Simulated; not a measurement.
# Cu2Se2Fe2O2, r2SCAN: a self-consistent calculation at fixed positions

Program: an electronic-structure code (development build), plane waves with its own PAW datasets. The cell is a known structure type with other elements put in, at an estimated volume. It was generated, and needn't be a real material.

## Input

Lengths are in Å, energies in eV and positions fractional. Keys for the starting density, mixing and convergence are left out.

```yaml
crystal:
  lattice:
    - [3.997837, 0.0, 0.0]
    - [0.0, 3.997837, 0.0]
    - [0.0, 0.0, 9.042964]
  atoms:
    - { symbol: Cu, position: [0.75, 0.25, 0.5] }
    - { symbol: Cu, position: [0.25, 0.75, 0.5] }
    - { symbol: Se, position: [0.25, 0.25, 0.3442] }
    - { symbol: Se, position: [0.75, 0.75, 0.6558] }
    - { symbol: Fe, position: [0.25, 0.75, 0.0] }
    - { symbol: Fe, position: [0.75, 0.25, 0.0] }
    - { symbol: O, position: [0.25, 0.25, 0.9256] }
    - { symbol: O, position: [0.75, 0.75, 0.0744] }
kpoints:
  mp_grid: { grid: [5, 5, 2], shift: [0.5, 0.5, 0.5] }
magnetization:
  spin_polarized: false
scf:
  occupations: { method: fermi_dirac }
  lower_state_search: "off"
hamiltonian:
  pseudopotentials: { kind: paw }
  xc: r2scan
basis:
  ecutwfc: 500
```

## Result

- Free energy: -34321.5116 eV per cell, -4290.1889 eV per atom (its zero depends on the PAW datasets)
- Energy extrapolated to zero smearing: -34321.2705 eV per cell
- Valence electrons: 114
- k-points at the start of the run: 6
- Spin: not polarised

Electrons near each atom are the smooth valence density's integral over a sphere (radii in Å: Cu 1.40, Se 1.40, Fe 1.40, O 0.95). The spheres may overlap, only waves up to 11 Å⁻¹ are summed, and the values aren't ionic charges.

| Atom | Electrons |
|---|---|
| Cu 1 | 18.54 |
| Cu 2 | 18.54 |
| Se 3 | 15.02 |
| Se 4 | 15.02 |
| Fe 5 | 15.41 |
| Fe 6 | 15.41 |
| O 7 | 5.55 |
| O 8 | 5.55 |

Long-wave Fourier components of the smooth valence density, as its integral over the cell times exp(-iG·r), in electrons:

| h k l | d, Å | Re | Im |
|---|---|---|---|
| 0 0 1 | 9.043 | -12.8 | 0.00 |
| 0 0 2 | 4.521 | 56.3 | 0.00 |
| 0 1 1 | 3.656 | -15.6 | 0.00 |
| 0 1 -1 | 3.656 | 15.6 | 0.00 |
| 1 0 1 | 3.656 | -15.6 | 0.00 |
| 1 0 -1 | 3.656 | 15.6 | 0.00 |
| 0 0 3 | 3.014 | 16.3 | 0.00 |
| 0 1 2 | 2.995 | 27.2 | 0.00 |
| 0 1 -2 | 2.995 | -27.2 | 0.00 |
| 1 0 2 | 2.995 | 27.2 | 0.00 |
| 1 0 -2 | 2.995 | -27.2 | 0.00 |
| 1 1 0 | 2.827 | 20.8 | 0.00 |
| 1 -1 0 | 2.827 | -20.8 | 0.00 |
| 1 1 1 | 2.698 | -2.33 | 0.00 |

This state isn't known to be the ground state.
